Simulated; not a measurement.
# K2NaF6Mo, PBE: a self-consistent calculation at fixed positions

Program: an electronic-structure code (development build), plane waves with its own PAW datasets. The cell is strained, with displaced atoms. It was generated, and needn't be a real material.

## Input

Lengths are in Å, energies in eV and positions fractional. Keys for the starting density, mixing and convergence are left out.

```yaml
crystal:
  lattice:
    - [-0.007458, 4.340073, 4.224297]
    - [4.367635, -0.060864, 4.277703]
    - [4.386527, 4.412371, -0.079756]
  atoms:
    - { symbol: K, position: [0.237627, 0.265644, 0.232409] }
    - { symbol: K, position: [0.759081, 0.754264, 0.72661] }
    - { symbol: Na, position: [0.476361, 0.5053, 0.502911] }
    - { symbol: F, position: [0.747248, 0.256468, 0.256178] }
    - { symbol: F, position: [0.243749, 0.752271, 0.262666] }
    - { symbol: F, position: [0.2283, 0.749976, 0.761432] }
    - { symbol: F, position: [0.772281, 0.238218, 0.770413] }
    - { symbol: F, position: [0.231356, 0.243852, 0.757781] }
    - { symbol: F, position: [0.773676, 0.775904, 0.209987] }
    - { symbol: Mo, position: [0.006603, 0.957352, 0.039239] }
kpoints:
  mp_grid: { grid: [4, 4, 4], shift: [0.5, 0.5, 0.5] }
magnetization:
  spin_polarized: true
  magnetic_field: 5.23
scf:
  occupations: { method: methfessel_paxton, width: 0.075 }
hamiltonian:
  pseudopotentials: { kind: paw }
  xc: pbe
basis:
  ecutwfc: 420
```

## Result

- Free energy: -14376.4046 eV per cell, -1437.6405 eV per atom (its zero depends on the PAW datasets)
- Energy extrapolated to zero smearing: -14376.4046 eV per cell
- Valence electrons: 83
- k-points at the start of the run: 32
- Spin: collinear
- Total spin moment of the cell: about 3.0 μB

Electrons near each atom are the smooth valence density's integral over a sphere (radii in Å: K 1.40, Na 1.40, F 0.96, Mo 1.40). The spheres may overlap, only waves up to 11 Å⁻¹ are summed, and the values aren't ionic charges. The spin moments are the program's own, from other spheres that don't overlap.

| Atom | Electrons | Spin moment, μB |
|---|---|---|
| K 1 | 7.79 | 0.00 |
| K 2 | 7.79 | 0.00 |
| Na 3 | 8.57 | 0.00 |
| F 4 | 6.67 | 0.02 |
| F 5 | 6.73 | 0.06 |
| F 6 | 6.69 | 0.03 |
| F 7 | 6.67 | 0.02 |
| F 8 | 6.69 | 0.03 |
| F 9 | 6.82 | 0.11 |
| Mo 10 | 12.89 | 1.28 |

Long-wave Fourier components of the smooth valence density, as the integral over the cell of the density times exp(-iG·r), in electrons:

| h k l | d, Å | Re | Im |
|---|---|---|---|
| 0 0 1 | 5.099 | 4.95 | -2.23 |
| 0 1 0 | 5.069 | 3.75 | 2.89 |
| 1 0 0 | 4.987 | 7.68 | -1.65 |
| 1 1 1 | 4.975 | 3.98 | -1.16 |
| 1 0 1 | 4.405 | 17.1 | -0.41 |
| 0 1 1 | 4.381 | 17.3 | -0.51 |
| 1 1 0 | 4.289 | 17.3 | 5.19 |
| 0 1 -1 | 3.121 | 13.2 | 2.49 |
| 1 1 2 | 3.110 | 13.6 | 5.11 |
| 1 -1 0 | 3.102 | 13.4 | -0.13 |
| 1 0 -1 | 3.074 | 13.9 | 1.89 |
| 1 2 1 | 3.056 | 13.5 | 2.08 |
| 2 1 1 | 3.027 | 13.7 | 4.71 |
| 1 0 2 | 2.675 | -0.71 | -3.58 |

This state isn't known to be the ground state.
